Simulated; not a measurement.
# I5NaY2, r2SCAN: a self-consistent calculation at fixed positions

Program: an electronic-structure code (development build), plane waves with its own PAW datasets. The cell is a crystal's, with a point defect. It was generated, and needn't be a real material.

## Input

Lengths are in Å, energies in eV and positions fractional. Keys for the starting density, mixing and convergence are left out.

```yaml
crystal:
  lattice:
    - [7.301254, -0.005097, 0.014889]
    - [-3.655041, 6.316047, -0.008196]
    - [-3.638256, 2.106241, 6.765088]
  atoms:
    - { symbol: I, position: [0.06923, 0.586541, 0.241126] }
    - { symbol: I, position: [0.426977, 0.244707, 0.248996] }
    - { symbol: Na, position: [0.766426, 0.933963, 0.245113] }
    - { symbol: I, position: [0.938609, 0.426791, 0.740754] }
    - { symbol: I, position: [0.587546, 0.760593, 0.747054] }
    - { symbol: I, position: [0.233942, 0.061947, 0.757869] }
    - { symbol: "Y", position: [0.168002, 0.840475, 0.490772] }
    - { symbol: "Y", position: [0.837037, 0.170108, 0.497062] }
kpoints:
  mp_grid: { grid: [3, 3, 3], shift: [0.5, 0.5, 0.0] }
magnetization:
  spin_polarized: false
scf:
  occupations: { method: fermi_dirac }
  lower_state_search: "off"
hamiltonian:
  pseudopotentials: { kind: paw }
  xc: r2scan
basis:
  ecutwfc: 500
```

## Result

- Free energy: -46857.0048 eV per cell, -5857.1256 eV per atom (its zero depends on the PAW datasets)
- Energy extrapolated to zero smearing: -46856.9907 eV per cell
- Valence electrons: 116
- k-points at the start of the run: 14
- Spin: not polarised

Electrons near each atom are the smooth valence density's integral over a sphere (radii in Å: I 1.40, Na 1.40, Y 1.40). The spheres may overlap, only waves up to 11 Å⁻¹ are summed, and the values aren't ionic charges.

| Atom | Electrons |
|---|---|
| I 1 | 15.18 |
| I 2 | 15.19 |
| Na 3 | 8.37 |
| I 4 | 15.20 |
| I 5 | 15.17 |
| I 6 | 15.18 |
| Y 7 | 8.88 |
| Y 8 | 8.90 |

Long-wave Fourier components of the smooth valence density, as its integral over the cell times exp(-iG·r), in electrons:

| h k l | d, Å | Re | Im |
|---|---|---|---|
| 0 0 1 | 6.773 | -17.5 | 6.26 |
| 1 0 0 | 6.038 | 12.4 | -6.26 |
| 1 -1 -1 | 6.032 | 18.1 | -4.76 |
| 0 1 0 | 6.029 | 5.59 | -1.61 |
| 1 -1 0 | 5.378 | -13.0 | -6.67 |
| 0 1 1 | 5.362 | -13.4 | 5.97 |
| 1 0 -1 | 5.356 | -4.83 | -2.32 |
| 1 0 1 | 3.965 | -9.18 | -0.18 |
| 0 1 -1 | 3.958 | -1.12 | -3.86 |
| 1 -1 -2 | 3.953 | -4.31 | 2.69 |
| 2 -1 -1 | 3.651 | -19.5 | 4.95 |
| 1 -2 -1 | 3.649 | -21.1 | -3.20 |
| 1 1 0 | 3.644 | -19.4 | -3.32 |
| 1 -1 1 | 3.425 | -0.49 | 1.90 |

This state isn't known to be the ground state.
